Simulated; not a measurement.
# Tm2Rh4, PBE: a self-consistent calculation at fixed positions

Program: an electronic-structure code (development build), plane waves with its own PAW datasets. The cell is a known structure type with other elements put in, then strained and with its atoms displaced. It was generated, and needn't be a real material.

## Input

Lengths are in Å, energies in eV and positions fractional. Keys for the starting density, mixing and convergence are left out.

```yaml
crystal:
  lattice:
    - [0.025075, 3.590556, 3.729982]
    - [3.432617, 0.059075, 3.695981]
    - [3.533849, 3.657788, -0.042156]
  atoms:
    - { symbol: Tm, position: [0.951232, 0.98715, 0.033272] }
    - { symbol: Tm, position: [0.217252, 0.285609, 0.269211] }
    - { symbol: Rh, position: [0.622832, 0.63156, 0.61302] }
    - { symbol: Rh, position: [0.118676, 0.678877, 0.626833] }
    - { symbol: Rh, position: [0.580212, 0.658195, 0.137503] }
    - { symbol: Rh, position: [0.63311, 0.085575, 0.638213] }
kpoints:
  mp_grid: { grid: [4, 5, 4], shift: [0.0, 0.5, 0.5] }
magnetization:
  spin_polarized: false
scf:
  occupations: { method: fermi_dirac }
  lower_state_search: "off"
hamiltonian:
  pseudopotentials: { kind: paw }
  xc: pbe
basis:
  ecutwfc: 420
```

## Result

- Free energy: -51435.3940 eV per cell, -8572.5657 eV per atom (its zero depends on the PAW datasets)
- Energy extrapolated to zero smearing: -51434.9835 eV per cell
- Valence electrons: 114
- k-points at the start of the run: 40
- Spin: not polarised

Electrons near each atom are the smooth valence density's integral over a sphere (radii in Å: Tm 1.40, Rh 1.40). The spheres may overlap, only waves up to 11 Å⁻¹ are summed, and the values aren't ionic charges.

| Atom | Electrons |
|---|---|
| Tm 1 | 21.21 |
| Tm 2 | 21.17 |
| Rh 3 | 16.77 |
| Rh 4 | 16.86 |
| Rh 5 | 16.69 |
| Rh 6 | 16.88 |

Long-wave Fourier components of the smooth valence density, as its integral over the cell times exp(-iG·r), in electrons:

| h k l | d, Å | Re | Im |
|---|---|---|---|
| 0 0 1 | 4.234 | -3.45 | -4.05 |
| 1 1 1 | 4.169 | 0.22 | 5.66 |
| 1 0 0 | 4.125 | 1.17 | 3.95 |
| 0 1 0 | 4.073 | 3.74 | 9.36 |
| 1 1 0 | 3.733 | 0.49 | 6.21 |
| 1 0 1 | 3.593 | -3.37 | 0.12 |
| 0 1 1 | 3.469 | -1.39 | 3.66 |
| 0 1 -1 | 2.591 | 28.0 | -3.29 |
| 2 1 1 | 2.587 | 26.9 | 12.7 |
| 1 0 -1 | 2.568 | 26.4 | 7.57 |
| 1 1 2 | 2.541 | 27.3 | -7.03 |
| 1 2 1 | 2.515 | 25.1 | -12.0 |
| 1 -1 0 | 2.452 | 25.8 | 12.8 |
| 1 1 -1 | 2.250 | 24.1 | -14.9 |

This state isn't known to be the ground state.
